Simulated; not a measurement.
# Ho3Ag3Tm3, BLYP: a self-consistent calculation at fixed positions

Program: an electronic-structure code (development build), plane waves with its own PAW datasets. The cell is a known structure type with other elements put in, then strained and with its atoms displaced. It was generated, and needn't be a real material.

## Input

Lengths are in Å, energies in eV and positions fractional. Keys for the starting density, mixing and convergence are left out.

```yaml
crystal:
  lattice:
    - [7.351708, -0.000881, -0.033265]
    - [-3.676617, 6.432942, -0.039791]
    - [-0.019652, -0.038491, 4.35821]
  atoms:
    - { symbol: Ho, position: [0.587032, 0.008277, 0.991663] }
    - { symbol: Ho, position: [0.417726, 0.423673, 0.002484] }
    - { symbol: Ho, position: [0.991377, 0.580418, 0.997304] }
    - { symbol: Ag, position: [0.329513, 0.664634, 0.516343] }
    - { symbol: Ag, position: [0.668727, 0.336247, 0.497154] }
    - { symbol: Ag, position: [0.995798, 0.009532, 0.993069] }
    - { symbol: Tm, position: [0.243242, 0.006619, 0.501415] }
    - { symbol: Tm, position: [0.756981, 0.755598, 0.499151] }
    - { symbol: Tm, position: [0.004441, 0.249413, 0.496225] }
kpoints:
  mp_grid: { grid: [3, 3, 4], shift: [0.5, 0.0, 0.0] }
magnetization:
  spin_polarized: false
scf:
  occupations: { method: fermi_dirac, width: 0.1011 }
  lower_state_search: "off"
hamiltonian:
  pseudopotentials: { kind: paw }
  xc: blyp
basis:
  ecutwfc: 420
```

## Result

- Free energy: -95638.9931 eV per cell, -10626.5548 eV per atom (its zero depends on the PAW datasets)
- Energy extrapolated to zero smearing: -95637.5364 eV per cell
- Valence electrons: 189
- k-points at the start of the run: 19
- Spin: not polarised

Electrons near each atom are the smooth valence density's integral over a sphere (radii in Å: Ho 1.40, Ag 1.40, Tm 1.40). The spheres may overlap, only waves up to 11 Å⁻¹ are summed, and the values aren't ionic charges.

| Atom | Electrons |
|---|---|
| Ho 1 | 19.02 |
| Ho 2 | 19.04 |
| Ho 3 | 19.02 |
| Ag 4 | 18.28 |
| Ag 5 | 18.30 |
| Ag 6 | 18.43 |
| Tm 7 | 21.14 |
| Tm 8 | 21.16 |
| Tm 9 | 21.18 |

Long-wave Fourier components of the smooth valence density, as its integral over the cell times exp(-iG·r), in electrons:

| h k l | d, Å | Re | Im |
|---|---|---|---|
| 0 1 0 | 6.432 | 6.80 | -2.42 |
| 1 -1 0 | 6.384 | 9.42 | 0.88 |
| 1 0 0 | 6.382 | 9.56 | 1.28 |
| 0 0 1 | 4.358 | -21.9 | 2.52 |
| 1 -2 0 | 3.704 | 7.83 | -5.25 |
| 1 1 0 | 3.703 | 7.09 | -5.78 |
| 2 -1 0 | 3.676 | 9.74 | 4.56 |
| 0 1 -1 | 3.637 | 1.03 | -1.49 |
| 1 0 -1 | 3.627 | -3.14 | 2.67 |
| 1 -1 1 | 3.600 | -3.25 | -0.03 |
| 1 -1 -1 | 3.598 | -0.85 | 2.47 |
| 0 1 1 | 3.578 | -2.88 | 0.39 |
| 1 0 1 | 3.571 | -0.79 | 1.50 |
| 0 2 0 | 3.216 | 14.1 | -3.74 |

This state isn't known to be the ground state.
